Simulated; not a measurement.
# Sn2Ti2V2, ωPBEh: a self-consistent calculation at fixed positions

Program: an electronic-structure code (development build), plane waves with its own PAW datasets. The cell is a known structure type with other elements put in, at an estimated volume. It was generated, and needn't be a real material.

## Input

Lengths are in Å, energies in eV and positions fractional. Keys for the starting density, mixing and convergence are left out.

```yaml
crystal:
  lattice:
    - [2.17824563, 3.77282678, 0.0]
    - [-2.17824563, 3.77282678, 0.0]
    - [0.0, 0.0, 5.50694302]
  atoms:
    - { symbol: Sn, position: [0.3333, 0.3334, 0.25], spin: 0.0 }
    - { symbol: Sn, position: [0.6666, 0.6667, 0.75], spin: 0.0 }
    - { symbol: Ti, position: [0.3333, 0.3334, 0.75], spin: 1.0 }
    - { symbol: Ti, position: [0.6666, 0.6667, 0.25], spin: 1.0 }
    - { symbol: V, position: [0.0, 0.0, 0.0], spin: 2.0 }
    - { symbol: V, position: [0.0, 0.0, 0.5], spin: 2.0 }
kpoints:
  mp_grid: { grid: [5, 5, 3], shift: [0, 0, 0] }
magnetization:
  spin_polarized: true
scf:
  occupations: { method: fermi_dirac }
hamiltonian:
  pseudopotentials: { kind: paw }
  xc: wpbeh
basis:
  ecutwfc: 420
```

## Result

- Free energy: -22874.1162 eV per cell, -3812.3527 eV per atom (its zero depends on the PAW datasets)
- Energy extrapolated to zero smearing: -22874.0870 eV per cell
- Valence electrons: 78
- k-points at the start of the run: 18
- Spin: collinear
- Total spin moment of the cell: about -1.7 μB

Electrons near each atom are the smooth valence density's integral over a sphere (radii in Å: Sn 1.40, Ti 1.40, V 1.40). The spheres may overlap, only waves up to 11 Å⁻¹ are summed, and the values aren't ionic charges. The spin moments are the program's own, from other spheres that don't overlap.

| Atom | Electrons | Spin moment, μB |
|---|---|---|
| Sn 1 | 12.88 | 0.01 |
| Sn 2 | 12.88 | 0.01 |
| Ti 3 | 11.35 | 0.56 |
| Ti 4 | 11.35 | 0.56 |
| V 5 | 12.31 | -1.45 |
| V 6 | 12.31 | -1.45 |

Long-wave Fourier components of the smooth valence density, as its integral over the cell times exp(-iG·r), in electrons:

| h k l | d, Å | Re | Im |
|---|---|---|---|
| 0 1 0 | 3.773 | 1.03 | 0.01 |
| 1 0 0 | 3.773 | 1.03 | -0.01 |
| 1 1 0 | 3.773 | 1.04 | 0.00 |
| 0 1 1 | 3.112 | -1.58 | 0.00 |
| 0 1 -1 | 3.112 | 1.58 | 0.00 |
| 1 0 1 | 3.112 | -1.58 | 0.00 |
| 1 0 -1 | 3.112 | 1.58 | 0.00 |
| 1 1 1 | 3.112 | 1.58 | 0.00 |
| 1 1 -1 | 3.112 | -1.58 | 0.00 |
| 0 0 2 | 2.753 | -13.3 | 0.00 |
| 0 1 2 | 2.224 | 24.2 | 0.00 |
| 0 1 -2 | 2.224 | 24.2 | 0.00 |
| 1 0 2 | 2.224 | 24.2 | 0.00 |
| 1 0 -2 | 2.224 | 24.2 | 0.00 |

This state isn't known to be the ground state.
